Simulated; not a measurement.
# V, PBE: a self-consistent calculation at fixed positions

Program: an electronic-structure code (development build), plane waves with its own PAW datasets. The system is an isolated atom, molecule or cluster in a periodic box.

## Input

Lengths are in Å, energies in eV and positions fractional. Keys for the starting density, mixing and convergence are left out.

```yaml
crystal:
  lattice:
    - [10.966731, 0.0, 0.0]
    - [0.0, 9.742812, 0.0]
    - [0.0, 0.0, 8.9782]
  atoms:
    - { symbol: V, position: [0.697501, 0.688925, 0.691878] }
kpoints:
  mp_grid: { grid: [1, 1, 1], shift: [0.0, 0.0, 0.0] }
magnetization:
  spin_polarized: false
scf:
  occupations: { method: fermi_dirac, width: 0.0436 }
  lower_state_search: "off"
hamiltonian:
  pseudopotentials: { kind: paw }
  xc: pbe
basis:
  ecutwfc: 420
```

## Result

- Free energy: -2904.3727 eV per cell, -2904.3727 eV per atom (its zero depends on the PAW datasets)
- Energy extrapolated to zero smearing: -2904.2190 eV per cell
- Valence electrons: 13
- k-points at the start of the run: 1
- Spin: not polarised

Electrons near each atom are the smooth valence density's integral over a sphere (radii in Å: V 1.40). The spheres may overlap, only waves up to 11 Å⁻¹ are summed, and the values aren't ionic charges.

| Atom | Electrons |
|---|---|
| V 1 | 11.41 |

Long-wave Fourier components of the smooth valence density, as its integral over the cell times exp(-iG·r), in electrons:

| h k l | d, Å | Re | Im |
|---|---|---|---|
| 1 0 0 | 10.967 | -4.01 | 11.7 |
| 0 1 0 | 9.743 | -4.58 | 11.3 |
| 0 0 1 | 8.978 | -4.32 | 11.3 |
| 1 1 0 | 7.284 | -8.85 | -7.66 |
| 1 -1 0 | 7.284 | 11.7 | -0.63 |
| 1 0 1 | 6.947 | -8.90 | -7.42 |
| 1 0 -1 | 6.947 | 11.6 | -0.41 |
| 0 1 1 | 6.602 | -8.40 | -7.80 |
| 0 1 -1 | 6.602 | 11.5 | 0.21 |
| 1 1 1 | 5.656 | 9.71 | -5.21 |
| 1 1 -1 | 5.656 | -3.76 | 10.4 |
| 1 -1 1 | 5.656 | -3.38 | 10.5 |
| 1 -1 -1 | 5.656 | -4.49 | -10.1 |
| 2 0 0 | 5.483 | -8.64 | -6.70 |

A later search on this cell and these settings reached a state 15 meV per atom lower, so the state above isn't the ground state.
